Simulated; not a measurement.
# Na4H4, a composed functional: a self-consistent calculation at fixed positions

Program: an electronic-structure code (development build), plane waves with its own PAW datasets. The cell is a slab in vacuum. It was generated, and needn't be a real material.

## Input

Lengths are in Å, energies in eV and positions fractional. Keys for the starting density, mixing and convergence are left out.

```yaml
crystal:
  lattice:
    - [3.439058, 0.0, 0.0]
    - [1.719037, -3.003669, 0.0]
    - [0.0, 0.0, 26.78978152]
  atoms:
    - { symbol: Na, position: [0.099076, 0.108327, 0.31728516] }
    - { symbol: Na, position: [0.385892, 0.429677, 0.43103955] }
    - { symbol: Na, position: [0.712276, 0.834759, 0.52412077] }
    - { symbol: Na, position: [0.014291, 0.179228, 0.63529382] }
    - { symbol: H, position: [0.767777, 0.755293, 0.36770285] }
    - { symbol: H, position: [0.058008, 0.156691, 0.47884251] }
    - { symbol: H, position: [0.404144, 0.501352, 0.58594715] }
    - { symbol: H, position: [0.758645, 0.812335, 0.68271484] }
kpoints:
  mp_grid: { grid: [6, 6, 1], shift: [0.0, 0.0, 0.0] }
magnetization:
  spin_polarized: false
scf:
  occupations: { method: gaussian, width: 0.0859 }
  lower_state_search: "off"
hamiltonian:
  pseudopotentials: { kind: paw }
  xc: { exchange: r2scan, correlation: pbe }
efield:
  axis: 3
  dipole_correction: true
basis:
  ecutwfc: 500
```

## Result

- Free energy: -6018.5346 eV per cell, -752.3168 eV per atom (its zero depends on the PAW datasets)
- Energy extrapolated to zero smearing: -6018.5231 eV per cell
- Valence electrons: 40
- k-points at the start of the run: 20
- Spin: not polarised

Electrons near each atom are the smooth valence density's integral over a sphere (radii in Å: Na 1.40, H 0.66). The spheres may overlap, only waves up to 11 Å⁻¹ are summed, and the values aren't ionic charges.

| Atom | Electrons |
|---|---|
| Na 1 | 8.21 |
| Na 2 | 8.25 |
| Na 3 | 8.26 |
| Na 4 | 8.26 |
| H 5 | 0.61 |
| H 6 | 0.64 |
| H 7 | 0.61 |
| H 8 | 0.54 |

Long-wave Fourier components of the smooth valence density, as its integral over the cell times exp(-iG·r), in electrons:

| h k l | d, Å | Re | Im |
|---|---|---|---|
| 0 0 1 | 26.790 | -29.4 | -3.24 |
| 0 0 2 | 13.395 | 7.76 | 1.51 |
| 0 0 3 | 8.930 | 6.13 | 2.53 |
| 0 0 4 | 6.697 | -4.33 | -2.16 |
| 0 0 5 | 5.358 | -4.61 | -3.85 |
| 0 0 6 | 4.465 | 7.92 | 8.47 |
| 0 0 7 | 3.827 | -2.40 | -3.99 |
| 0 0 8 | 3.349 | -4.72 | -8.74 |
| 0 1 0 | 3.004 | 5.34 | -6.50 |
| 0 1 1 | 2.985 | -3.21 | 2.67 |
| 0 1 -1 | 2.985 | -0.34 | 2.24 |
| 1 0 0 | 2.985 | 5.69 | -1.59 |
| 1 1 0 | 2.984 | -0.24 | -4.55 |
| 0 0 9 | 2.977 | 6.10 | 19.9 |

This state isn't known to be the ground state.
